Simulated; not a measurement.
# Mg3Sb2, r2SCAN: a self-consistent calculation at fixed positions

Program: an electronic-structure code (development build), plane waves with its own PAW datasets. The cell is strained, with displaced atoms. It was generated, and needn't be a real material.

## Input

Lengths are in Å, energies in eV and positions fractional. Keys for the starting density, mixing and convergence are left out.

```yaml
crystal:
  lattice:
    - [4.587539, 0.027973, 0.107268]
    - [-2.269544, 3.971139, -0.016755]
    - [0.169587, 0.067325, 7.450525]
  atoms:
    - { symbol: Mg, position: [0.322979, 0.649347, 0.609588] }
    - { symbol: Mg, position: [0.68003, 0.405034, 0.396129] }
    - { symbol: Sb, position: [0.37587, 0.700229, 0.222995] }
    - { symbol: Sb, position: [0.689193, 0.396065, 0.738017] }
    - { symbol: Mg, position: [0.92452, 0.006454, 0.998437] }
kpoints:
  mp_grid: { grid: [5, 5, 3], shift: [0.5, 0.5, 0.0] }
magnetization:
  spin_polarized: false
scf:
  occupations: { method: fermi_dirac }
  lower_state_search: "off"
hamiltonian:
  pseudopotentials: { kind: paw }
  xc: r2scan
basis:
  ecutwfc: 500
```

## Result

- Free energy: -18779.0858 eV per cell, -3755.8172 eV per atom (its zero depends on the PAW datasets)
- Energy extrapolated to zero smearing: -18779.0847 eV per cell
- Valence electrons: 60
- k-points at the start of the run: 38
- Spin: not polarised

Electrons near each atom are the smooth valence density's integral over a sphere (radii in Å: Mg 1.40, Sb 1.40). The spheres may overlap, only waves up to 11 Å⁻¹ are summed, and the values aren't ionic charges.

| Atom | Electrons |
|---|---|
| Mg 1 | 8.98 |
| Mg 2 | 9.00 |
| Sb 3 | 13.28 |
| Sb 4 | 13.37 |
| Mg 5 | 8.65 |

Long-wave Fourier components of the smooth valence density, as its integral over the cell times exp(-iG·r), in electrons:

| h k l | d, Å | Re | Im |
|---|---|---|---|
| 0 0 1 | 7.444 | -3.99 | 0.47 |
| 1 0 0 | 3.993 | -11.8 | 6.18 |
| 0 1 0 | 3.984 | -15.5 | 5.42 |
| 1 -1 0 | 3.954 | -5.89 | 2.28 |
| 0 0 2 | 3.722 | -9.19 | -5.13 |
| 1 0 1 | 3.593 | 2.73 | 4.63 |
| 0 1 1 | 3.539 | 25.2 | -3.50 |
| 1 -1 1 | 3.537 | 19.5 | 7.07 |
| 0 1 -1 | 3.487 | 6.81 | 4.39 |
| 1 0 -1 | 3.449 | 18.6 | -1.85 |
| 1 -1 -1 | 3.448 | -0.20 | 6.35 |
| 1 0 2 | 2.792 | 0.55 | 4.17 |
| 1 -1 2 | 2.753 | 24.1 | 7.36 |
| 0 1 2 | 2.744 | 24.1 | -2.12 |

This state isn't known to be the ground state.
